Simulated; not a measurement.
# YbN, a composed functional: a self-consistent calculation at fixed positions

Program: an electronic-structure code (development build), plane waves with its own PAW datasets. The cell matches entry 9008771 of the Crystallography Open Database, at 0.985 times its volume per atom.

## Input

Lengths are in Å, energies in eV and positions fractional. Keys for the starting density, mixing and convergence are left out.

```yaml
crystal:
  lattice:
    - [0.0, 2.380373, 2.380373]
    - [2.380373, 0.0, 2.380373]
    - [2.380373, 2.380373, 0.0]
  atoms:
    - { symbol: Yb, position: [0.0, 0.0, 0.0], spin: 1.0 }
    - { symbol: "N", position: [0.5, 0.5, 0.5], spin: 0.0 }
kpoints:
  mp_grid: { grid: [7, 7, 7], shift: [0, 0, 0] }
magnetization:
  spin_polarized: true
scf:
  occupations: { method: fermi_dirac }
hamiltonian:
  pseudopotentials: { kind: paw }
  xc:
    exchange: pbe
    correlation: pbe
    exx: { coeff: 0.46, omega: 0.299 }
basis:
  ecutwfc: 420
```

## Result

- Free energy: -14180.7482 eV per cell, -7090.3741 eV per atom (its zero depends on the PAW datasets)
- Energy extrapolated to zero smearing: -14180.7482 eV per cell
- Valence electrons: 29
- k-points at the start of the run: 20
- Spin: collinear
- Total spin moment of the cell: about 1.0 μB

Electrons near each atom are the smooth valence density's integral over a sphere (radii in Å: Yb 1.40, N 1.02). The spheres may overlap, only waves up to 11 Å⁻¹ are summed, and the values aren't ionic charges. The spin moments are the program's own, from other spheres that don't overlap.

| Atom | Electrons | Spin moment, μB |
|---|---|---|
| Yb 1 | 22.09 | 1.00 |
| N 2 | 4.96 | -0.01 |

Long-wave Fourier components of the smooth valence density, as its integral over the cell times exp(-iG·r), in electrons:

| h k l | d, Å | Re | Im |
|---|---|---|---|
| 0 0 1 | 2.749 | 12.1 | 0.00 |
| 0 1 0 | 2.749 | 12.1 | 0.00 |
| 1 0 0 | 2.749 | 12.1 | 0.00 |
| 1 1 1 | 2.749 | 12.1 | 0.00 |
| 0 1 1 | 2.380 | 16.6 | 0.00 |
| 1 0 1 | 2.380 | 16.6 | 0.00 |
| 1 1 0 | 2.380 | 16.6 | 0.00 |
| 0 1 -1 | 1.683 | 10.8 | 0.00 |
| 1 0 -1 | 1.683 | 10.8 | 0.00 |
| 1 1 2 | 1.683 | 10.8 | 0.00 |
| 1 2 1 | 1.683 | 10.8 | 0.00 |
| 1 -1 0 | 1.683 | 10.8 | 0.00 |
| 2 1 1 | 1.683 | 10.8 | 0.00 |
| 1 1 -1 | 1.435 | 6.44 | 0.00 |

This state isn't known to be the ground state.
